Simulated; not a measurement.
# Zr, r2SCAN: a self-consistent calculation at fixed positions

Program: an electronic-structure code (development build), plane waves with its own PAW datasets. The system is an isolated atom, molecule or cluster in a periodic box.

## Input

Lengths are in Å, energies in eV and positions fractional. Keys for the starting density, mixing and convergence are left out.

```yaml
crystal:
  lattice:
    - [8.78367, 0.0, 0.0]
    - [0.0, 8.475056, 0.0]
    - [0.0, 0.0, 8.56789]
  atoms:
    - { symbol: Zr, position: [0.5, 0.5, 0.5], spin: 2.0 }
kpoints:
  mp_grid: { grid: [1, 1, 1], shift: [0.0, 0.0, 0.0] }
magnetization:
  spin_polarized: true
scf:
  occupations: { method: fermi_dirac }
hamiltonian:
  pseudopotentials: { kind: paw }
  xc: r2scan
basis:
  ecutwfc: 500
```

## Result

- Free energy: -4189.4146 eV per cell, -4189.4146 eV per atom (its zero depends on the PAW datasets)
- Energy extrapolated to zero smearing: -4189.4130 eV per cell
- Valence electrons: 12
- k-points at the start of the run: 1 (the crystal's symmetry wasn't imposed)
- Spin: collinear
- Total spin moment of the cell: about 4.0 μB

Electrons near each atom are the smooth valence density's integral over a sphere (radii in Å: Zr 1.40). The spheres may overlap, only waves up to 11 Å⁻¹ are summed, and the values aren't ionic charges. The spin moments are the program's own, from other spheres that don't overlap.

| Atom | Electrons | Spin moment, μB |
|---|---|---|
| Zr 1 | 9.99 | 3.95 |

Long-wave Fourier components of the smooth valence density, as its integral over the cell times exp(-iG·r), in electrons:

| h k l | d, Å | Re | Im |
|---|---|---|---|
| 1 0 0 | 8.784 | -10.8 | 0.00 |
| 0 0 1 | 8.568 | -10.7 | 0.00 |
| 0 1 0 | 8.475 | -10.7 | 0.00 |
| 1 0 1 | 6.133 | 9.77 | 0.00 |
| 1 0 -1 | 6.133 | 9.79 | 0.00 |
| 1 1 0 | 6.099 | 9.75 | 0.00 |
| 1 -1 0 | 6.099 | 9.77 | 0.00 |
| 0 1 1 | 6.025 | 9.69 | 0.00 |
| 0 1 -1 | 6.025 | 9.72 | 0.00 |
| 1 1 1 | 4.969 | -8.94 | 0.00 |
| 1 1 -1 | 4.969 | -8.88 | 0.00 |
| 1 -1 1 | 4.969 | -8.88 | 0.00 |
| 1 -1 -1 | 4.969 | -8.89 | 0.00 |
| 2 0 0 | 4.392 | 8.36 | 0.00 |

This state isn't known to be the ground state.
